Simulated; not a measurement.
# Si2Li2Ga2, r2SCAN: a self-consistent calculation at fixed positions

Program: an electronic-structure code (development build), plane waves with its own PAW datasets. The cell is strained, with displaced atoms. It was generated, and needn't be a real material.

## Input

Lengths are in Å, energies in eV and positions fractional. Keys for the starting density, mixing and convergence are left out.

```yaml
crystal:
  lattice:
    - [-2.966844, -0.03488, 2.883356]
    - [3.01667, -0.032821, 2.933182]
    - [0.002059, 6.248534, -0.067701]
  atoms:
    - { symbol: Si, position: [0.020324, 0.98905, 0.521732] }
    - { symbol: Si, position: [0.493538, 0.459955, 0.013333] }
    - { symbol: Li, position: [0.002625, 0.019427, 0.974705] }
    - { symbol: Li, position: [0.48079, 0.494448, 0.466756] }
    - { symbol: Ga, position: [0.967907, 0.523087, 0.273524] }
    - { symbol: Ga, position: [0.517454, 0.017473, 0.776723] }
kpoints:
  mp_grid: { grid: [4, 4, 3], shift: [0.0, 0.0, 0.0] }
magnetization:
  spin_polarized: false
scf:
  occupations: { method: fermi_dirac, width: 0.028 }
  lower_state_search: "off"
hamiltonian:
  pseudopotentials: { kind: paw }
  xc: r2scan
basis:
  ecutwfc: 500
```

## Result

- Free energy: -9269.2052 eV per cell, -1544.8675 eV per atom (its zero depends on the PAW datasets)
- Energy extrapolated to zero smearing: -9269.2044 eV per cell
- Valence electrons: 40
- k-points at the start of the run: 26
- Spin: not polarised

Electrons near each atom are the smooth valence density's integral over a sphere (radii in Å: Si 1.40, Li 1.40, Ga 1.40). The spheres may overlap, only waves up to 11 Å⁻¹ are summed, and the values aren't ionic charges.

| Atom | Electrons |
|---|---|
| Si 1 | 3.18 |
| Si 2 | 3.21 |
| Li 3 | 2.82 |
| Li 4 | 2.80 |
| Ga 5 | 12.15 |
| Ga 6 | 12.21 |

Long-wave Fourier components of the smooth valence density, as the integral over the cell of the density times exp(-iG·r), in electrons:

| h k l | d, Å | Re | Im |
|---|---|---|---|
| 0 0 1 | 6.247 | 0.28 | 0.00 |
| 0 1 0 | 4.205 | 0.09 | -0.37 |
| 1 0 0 | 4.135 | -0.15 | 2.62 |
| 0 1 -1 | 3.514 | 1.49 | -21.5 |
| 1 0 -1 | 3.475 | -3.10 | 18.2 |
| 0 1 1 | 3.464 | 6.33 | 19.3 |
| 1 0 1 | 3.422 | -1.33 | -17.6 |
| 0 0 2 | 3.124 | -11.9 | 6.69 |
| 1 -1 0 | 2.991 | -12.0 | -3.13 |
| 1 1 0 | 2.907 | -12.3 | 1.67 |
| 1 -1 -1 | 2.699 | 2.63 | 0.99 |
| 1 -1 1 | 2.697 | -3.08 | -0.08 |
| 1 1 -1 | 2.659 | 2.05 | -0.05 |
| 1 1 1 | 2.614 | -2.30 | 0.26 |

This state isn't known to be the ground state.
